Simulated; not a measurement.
# In2Br6Ca3OGe, r2SCAN: a self-consistent calculation at fixed positions

Program: an electronic-structure code (development build), plane waves with its own PAW datasets. The cell is a stack of two films. It was generated, and needn't be a real material.

## Input

Lengths are in Å, energies in eV and positions fractional. Keys for the starting density, mixing and convergence are left out.

```yaml
crystal:
  lattice:
    - [6.535009, 0.172489, -0.025438]
    - [3.117285, -5.738724, 0.043613]
    - [-0.03711, -0.094361, 9.893384]
  atoms:
    - { symbol: In, position: [0.212659, 0.92838, 0.315924] }
    - { symbol: In, position: [0.531941, 0.281685, 0.328739] }
    - { symbol: Br, position: [0.524271, 0.615751, 0.166471] }
    - { symbol: Br, position: [0.217118, 0.600752, 0.474948] }
    - { symbol: Br, position: [0.877412, 0.962954, 0.178027] }
    - { symbol: Br, position: [0.534068, 0.95349, 0.476201] }
    - { symbol: Br, position: [0.87535, 0.258956, 0.475591] }
    - { symbol: Br, position: [0.245901, 0.250388, 0.16695] }
    - { symbol: Ca, position: [0.247711, 0.309157, 0.754694] }
    - { symbol: Ca, position: [0.236938, 0.825901, 0.75637] }
    - { symbol: Ca, position: [0.743285, 0.316344, 0.764431] }
    - { symbol: O, position: [0.073074, 0.160433, 0.907169] }
    - { symbol: Ge, position: [0.73106, 0.812397, 0.751094] }
kpoints:
  mp_grid: { grid: [3, 3, 2], shift: [0.0, 0.0, 0.5] }
magnetization:
  spin_polarized: false
scf:
  occupations: { method: gaussian, width: 0.0117 }
  lower_state_search: "off"
hamiltonian:
  pseudopotentials: { kind: paw }
  xc: r2scan
basis:
  ecutwfc: 500
```

## Result

- Free energy: -38324.5576 eV per cell, -2948.0429 eV per atom (its zero depends on the PAW datasets)
- Energy extrapolated to zero smearing: -38324.5566 eV per cell
- Valence electrons: 118
- k-points at the start of the run: 9
- Spin: not polarised

Electrons near each atom are the smooth valence density's integral over a sphere (radii in Å: In 1.40, Br 1.40, Ca 1.40, O 0.95, Ge 1.40). The spheres may overlap, only waves up to 11 Å⁻¹ are summed, and the values aren't ionic charges.

| Atom | Electrons |
|---|---|
| In 1 | 11.53 |
| In 2 | 11.50 |
| Br 3 | 6.13 |
| Br 4 | 6.19 |
| Br 5 | 6.16 |
| Br 6 | 6.16 |
| Br 7 | 6.18 |
| Br 8 | 6.15 |
| Ca 9 | 8.45 |
| Ca 10 | 8.40 |
| Ca 11 | 8.45 |
| O 12 | 5.53 |
| Ge 13 | 12.69 |

Long-wave Fourier components of the smooth valence density, as its integral over the cell times exp(-iG·r), in electrons:

| h k l | d, Å | Re | Im |
|---|---|---|---|
| 0 0 1 | 9.892 | -13.8 | 2.62 |
| 1 0 0 | 5.824 | -5.55 | -7.62 |
| 0 1 0 | 5.818 | 14.7 | -8.15 |
| 1 1 0 | 5.571 | 8.13 | -3.34 |
| 0 1 1 | 5.057 | -7.07 | -5.24 |
| 1 0 -1 | 5.053 | 18.5 | -8.58 |
| 1 0 1 | 4.985 | -3.45 | 10.1 |
| 0 1 -1 | 4.974 | 5.92 | 2.56 |
| 0 0 2 | 4.946 | -38.9 | 15.7 |
| 1 1 1 | 4.861 | 0.85 | -21.4 |
| 1 1 -1 | 4.848 | -7.74 | 7.71 |
| 0 1 2 | 3.804 | 3.12 | 2.55 |
| 1 0 -2 | 3.799 | 0.03 | -0.13 |
| 1 0 2 | 3.741 | 12.2 | -0.94 |

This state isn't known to be the ground state.
